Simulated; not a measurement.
# F12K2Nb2, a composed functional: a self-consistent calculation at fixed positions

Program: an electronic-structure code (development build), plane waves with its own PAW datasets. The cell is a slab in vacuum. It was generated, and needn't be a real material.

## Input

Lengths are in Å, energies in eV and positions fractional. Keys for the starting density, mixing and convergence are left out.

```yaml
crystal:
  lattice:
    - [5.119546, 0.0, 0.0]
    - [-0.169565, 10.157603, 0.0]
    - [0.0, 0.0, 12.474451]
  atoms:
    - { symbol: F, position: [0.137838, 0.125229, 0.094065] }
    - { symbol: F, position: [0.75062, 0.895108, 0.023538] }
    - { symbol: F, position: [0.882841, 0.109234, 0.253513] }
    - { symbol: F, position: [0.292318, 0.879278, 0.314187] }
    - { symbol: F, position: [0.147776, 0.616958, 0.265759] }
    - { symbol: F, position: [0.719416, 0.380357, 0.321089] }
    - { symbol: F, position: [0.86722, 0.611126, 0.09177] }
    - { symbol: F, position: [0.29019, 0.396964, 0.034378] }
    - { symbol: F, position: [0.717285, 0.251944, 0.081721] }
    - { symbol: F, position: [0.727279, 0.744059, 0.260933] }
    - { symbol: F, position: [0.286226, 0.236603, 0.259792] }
    - { symbol: F, position: [0.276541, 0.740029, 0.084835] }
    - { symbol: K, position: [0.50491, 0.988309, 0.185004] }
    - { symbol: K, position: [0.509951, 0.485704, 0.178006] }
    - { symbol: Nb, position: [0.022393, 0.22692, 0.384923] }
    - { symbol: Nb, position: [0.040407, 0.736709, 0.390613] }
kpoints:
  mp_grid: { grid: [4, 2, 1], shift: [0.0, 0.0, 0.0] }
magnetization:
  spin_polarized: false
scf:
  occupations: { method: fermi_dirac }
  lower_state_search: "off"
hamiltonian:
  pseudopotentials: { kind: paw }
  xc: { exchange: { pbe: 0.26, rpbe: 0.74 }, correlation: pbe }
basis:
  ecutwfc: 420
```

## Result

- Free energy: -21896.1881 eV per cell, -1368.5118 eV per atom (its zero depends on the PAW datasets)
- Energy extrapolated to zero smearing: -21895.5048 eV per cell
- Valence electrons: 128
- k-points at the start of the run: 6
- Spin: not polarised

Electrons near each atom are the smooth valence density's integral over a sphere (radii in Å: F 0.96, K 1.40, Nb 1.40). The spheres may overlap, only waves up to 11 Å⁻¹ are summed, and the values aren't ionic charges.

| Atom | Electrons |
|---|---|
| F 1 | 6.40 |
| F 2 | 6.40 |
| F 3 | 6.58 |
| F 4 | 6.63 |
| F 5 | 6.58 |
| F 6 | 6.59 |
| F 7 | 6.40 |
| F 8 | 6.43 |
| F 9 | 6.38 |
| F 10 | 6.54 |
| F 11 | 6.58 |
| F 12 | 6.38 |
| K 13 | 7.91 |
| K 14 | 7.94 |
| Nb 15 | 10.91 |
| Nb 16 | 10.93 |

Long-wave Fourier components of the smooth valence density, as its integral over the cell times exp(-iG·r), in electrons:

| h k l | d, Å | Re | Im |
|---|---|---|---|
| 0 0 1 | 12.475 | 19.3 | -88.8 |
| 0 1 0 | 10.158 | 0.24 | -0.14 |
| 0 1 1 | 7.877 | -1.48 | -1.35 |
| 0 1 -1 | 7.877 | -0.60 | -0.49 |
| 0 0 2 | 6.237 | -17.7 | -5.50 |
| 0 1 2 | 5.315 | -3.07 | 1.62 |
| 0 1 -2 | 5.315 | -0.22 | -1.22 |
| 1 0 0 | 5.119 | 12.9 | -3.64 |
| 0 2 0 | 5.079 | -23.4 | -4.44 |
| 1 0 1 | 4.736 | -18.2 | -2.85 |
| 1 0 -1 | 4.736 | -12.2 | 9.54 |
| 0 2 1 | 4.704 | 4.60 | 15.6 |
| 0 2 -1 | 4.704 | 20.9 | -14.0 |
| 1 -1 0 | 4.602 | 0.35 | -0.51 |

This state isn't known to be the ground state.
